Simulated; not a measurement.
# ZrRh, r2SCAN with spin-orbit coupling: a self-consistent calculation at fixed positions

Program: an electronic-structure code (development build), plane waves with its own PAW datasets. The cell is a known structure type with other elements put in, at an estimated volume. It was generated, and needn't be a real material.

## Input

Lengths are in Å, energies in eV and positions fractional. Keys for the starting density, mixing and convergence are left out.

```yaml
crystal:
  lattice:
    - [3.220246, 0.0, 0.0]
    - [0.0, 3.220246, 0.0]
    - [0.0, 0.0, 3.220246]
  atoms:
    - { symbol: Zr, position: [0.5, 0.5, 0.5] }
    - { symbol: Rh, position: [0.0, 0.0, 0.0], spin: 1, spin_axis: [1.0, 0.0, 0.0] }
kpoints:
  mp_grid: { grid: [6, 6, 6], shift: [0.5, 0.5, 0.5] }
magnetization:
  noncollinear: true
  spin_orbit: true
scf:
  occupations: { method: fermi_dirac }
hamiltonian:
  pseudopotentials: { kind: paw_fr }
  xc: r2scan
basis:
  ecutwfc: 500
```

## Result

- Free energy: -10599.9510 eV per cell, -5299.9755 eV per atom (its zero depends on the PAW datasets)
- Energy extrapolated to zero smearing: -10599.9100 eV per cell
- Valence electrons: 29
- k-points at the start of the run: 18
- Spin: spinor wavefunctions
- Total spin moment of the cell: about (0.0, 0.0, 0.0) μB

Electrons near each atom are the smooth valence density's integral over a sphere (radii in Å: Zr 1.40, Rh 1.40). The spheres may overlap, only waves up to 11 Å⁻¹ are summed, and the values aren't ionic charges. The spin moments are the program's own, under a smooth weight round each atom that overlaps its neighbours', so an atom can show some of a neighbour's spin and they needn't add up to the total.

| Atom | Electrons | Spin moment (x, y, z), μB |
|---|---|---|
| Zr 1 | 10.18 | 0.01, 0.00, 0.00 |
| Rh 2 | 16.50 | 0.02, 0.00, 0.00 |

Long-wave Fourier components of the smooth valence density, as its integral over the cell times exp(-iG·r), in electrons:

| h k l | d, Å | Re | Im |
|---|---|---|---|
| 0 0 1 | 3.220 | 4.99 | 0.00 |
| 0 1 0 | 3.220 | 4.99 | 0.00 |
| 1 0 0 | 3.220 | 4.99 | 0.00 |
| 0 1 1 | 2.277 | 12.0 | 0.00 |
| 0 1 -1 | 2.277 | 12.0 | 0.00 |
| 1 0 1 | 2.277 | 12.0 | 0.00 |
| 1 0 -1 | 2.277 | 12.0 | 0.00 |
| 1 1 0 | 2.277 | 12.0 | 0.00 |
| 1 -1 0 | 2.277 | 12.0 | 0.00 |
| 1 1 1 | 1.859 | 3.11 | 0.00 |
| 1 1 -1 | 1.859 | 3.11 | 0.00 |
| 1 -1 1 | 1.859 | 3.11 | 0.00 |
| 1 -1 -1 | 1.859 | 3.11 | 0.00 |
| 0 0 2 | 1.610 | 6.24 | 0.00 |

This state isn't known to be the ground state.
